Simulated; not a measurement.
# Zn6P4, PBE: a self-consistent calculation at fixed positions

Program: an electronic-structure code (development build), plane waves with its own PAW datasets. The cell is a slab in vacuum. It was generated, and needn't be a real material.

## Input

Lengths are in Å, energies in eV and positions fractional. Keys for the starting density, mixing and convergence are left out.

```yaml
crystal:
  lattice:
    - [5.39691, 0.0, 0.0]
    - [-0.022387, 5.471083, 0.0]
    - [0.0, 0.0, 13.03103]
  atoms:
    - { symbol: Zn, position: [0.462346, 0.473186, 0.393596] }
    - { symbol: Zn, position: [0.488197, 0.995314, 0.397279] }
    - { symbol: Zn, position: [0.988442, 0.496936, 0.167708] }
    - { symbol: Zn, position: [0.961092, 0.476291, 0.393475] }
    - { symbol: Zn, position: [0.006872, 0.972142, 0.167178] }
    - { symbol: Zn, position: [0.484298, 0.97488, 0.167996] }
    - { symbol: P, position: [0.245671, 0.242765, 0.055498] }
    - { symbol: P, position: [0.750958, 0.742495, 0.062523] }
    - { symbol: P, position: [0.746597, 0.2103, 0.280963] }
    - { symbol: P, position: [0.224809, 0.727075, 0.278548] }
kpoints:
  mp_grid: { grid: [4, 4, 1], shift: [0.5, 0.5, 0.0] }
magnetization:
  spin_polarized: false
scf:
  occupations: { method: fermi_dirac, width: 0.0395 }
  lower_state_search: "off"
hamiltonian:
  pseudopotentials: { kind: paw }
  xc: pbe
basis:
  ecutwfc: 420
```

## Result

- Free energy: -22932.4380 eV per cell, -2293.2438 eV per atom (its zero depends on the PAW datasets)
- Energy extrapolated to zero smearing: -22932.4143 eV per cell
- Valence electrons: 92
- k-points at the start of the run: 8
- Spin: not polarised

Electrons near each atom are the smooth valence density's integral over a sphere (radii in Å: Zn 1.40, P 1.39). The spheres may overlap, only waves up to 11 Å⁻¹ are summed, and the values aren't ionic charges.

| Atom | Electrons |
|---|---|
| Zn 1 | 11.19 |
| Zn 2 | 11.11 |
| Zn 3 | 11.56 |
| Zn 4 | 11.15 |
| Zn 5 | 11.69 |
| Zn 6 | 11.51 |
| P 7 | 4.17 |
| P 8 | 4.34 |
| P 9 | 4.64 |
| P 10 | 4.70 |

Long-wave Fourier components of the smooth valence density, as its integral over the cell times exp(-iG·r), in electrons:

| h k l | d, Å | Re | Im |
|---|---|---|---|
| 0 0 1 | 13.031 | -3.16 | -64.7 |
| 0 0 2 | 6.516 | -10.3 | 1.15 |
| 0 1 0 | 5.471 | 0.34 | 0.33 |
| 1 0 0 | 5.397 | 0.64 | -1.38 |
| 0 1 1 | 5.045 | 13.8 | 1.33 |
| 0 1 -1 | 5.045 | 11.5 | 6.53 |
| 1 0 1 | 4.986 | 12.5 | -3.11 |
| 1 0 -1 | 4.986 | 14.2 | 3.36 |
| 0 0 3 | 4.344 | -11.7 | -26.8 |
| 0 1 2 | 4.190 | -1.17 | -19.8 |
| 0 1 -2 | 4.190 | -12.4 | 14.9 |
| 1 0 2 | 4.156 | -7.70 | -17.6 |
| 1 0 -2 | 4.156 | -7.99 | 17.6 |
| 1 -1 0 | 3.850 | -18.9 | -2.33 |

This state isn't known to be the ground state.
